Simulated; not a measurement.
# Ba2Ti2O6, r2SCAN: a self-consistent calculation at fixed positions

Program: an electronic-structure code (development build), plane waves with its own PAW datasets. The cell matches entry 2100858 of the Crystallography Open Database, at 1.013 times its volume per atom.

## Input

Lengths are in Å, energies in eV and positions fractional. Keys for the starting density, mixing and convergence are left out.

```yaml
crystal:
  lattice:
    - [4.01666312, 0.0, 0.0]
    - [0.0, 4.01666312, 0.0]
    - [0.0, 0.0, 8.0698797]
  atoms:
    - { symbol: Ba, position: [0.0, 0.0, 0.0] }
    - { symbol: Ba, position: [0.0, 0.0, 0.5] }
    - { symbol: Ti, position: [0.5, 0.5, 0.241] }
    - { symbol: Ti, position: [0.5, 0.5, 0.741] }
    - { symbol: O, position: [0.5, 0.5, 0.008] }
    - { symbol: O, position: [0.5, 0.5, 0.508] }
    - { symbol: O, position: [0.5, 0.0, 0.2575] }
    - { symbol: O, position: [0.5, 0.0, 0.7575] }
    - { symbol: O, position: [0.0, 0.5, 0.2575] }
    - { symbol: O, position: [0.0, 0.5, 0.7575] }
kpoints:
  mp_grid: { grid: [5, 5, 3], shift: [0.0, 0.0, 0.0] }
magnetization:
  spin_polarized: true
scf:
  occupations: { method: fermi_dirac }
hamiltonian:
  pseudopotentials: { kind: paw }
  xc: r2scan
basis:
  ecutwfc: 500
```

## Result

- Free energy: -20367.5954 eV per cell, -2036.7595 eV per atom (its zero depends on the PAW datasets)
- Energy extrapolated to zero smearing: -20367.5954 eV per cell
- Valence electrons: 80
- k-points at the start of the run: 12
- Spin: collinear, with every site's spin moment under 0.01 μB

Electrons near each atom are the smooth valence density's integral over a sphere (radii in Å: Ba 1.40, Ti 1.40, O 0.95). The spheres may overlap, only waves up to 11 Å⁻¹ are summed, and the values aren't ionic charges.

| Atom | Electrons |
|---|---|
| Ba 1 | 7.43 |
| Ba 2 | 7.43 |
| Ti 3 | 11.63 |
| Ti 4 | 11.63 |
| O 5 | 5.74 |
| O 6 | 5.74 |
| O 7 | 5.73 |
| O 8 | 5.73 |
| O 9 | 5.73 |
| O 10 | 5.73 |

Long-wave Fourier components of the smooth valence density, as its integral over the cell times exp(-iG·r), in electrons:

| h k l | d, Å | Re | Im |
|---|---|---|---|
| 0 0 2 | 4.035 | -16.9 | -1.07 |
| 0 1 0 | 4.017 | -17.0 | 0.00 |
| 1 0 0 | 4.017 | -17.0 | 0.00 |
| 0 1 2 | 2.847 | 11.0 | 2.48 |
| 0 1 -2 | 2.847 | 11.0 | -2.48 |
| 1 0 2 | 2.847 | 11.0 | 2.48 |
| 1 0 -2 | 2.847 | 11.0 | -2.48 |
| 1 1 0 | 2.840 | 11.0 | 0.00 |
| 1 -1 0 | 2.840 | 11.0 | 0.00 |
| 1 1 2 | 2.322 | 14.3 | -3.45 |
| 1 1 -2 | 2.322 | 14.3 | 3.45 |
| 1 -1 2 | 2.322 | 14.3 | -3.45 |
| 1 -1 -2 | 2.322 | 14.3 | 3.45 |
| 0 0 4 | 2.018 | 29.5 | -1.46 |

This state isn't known to be the ground state.
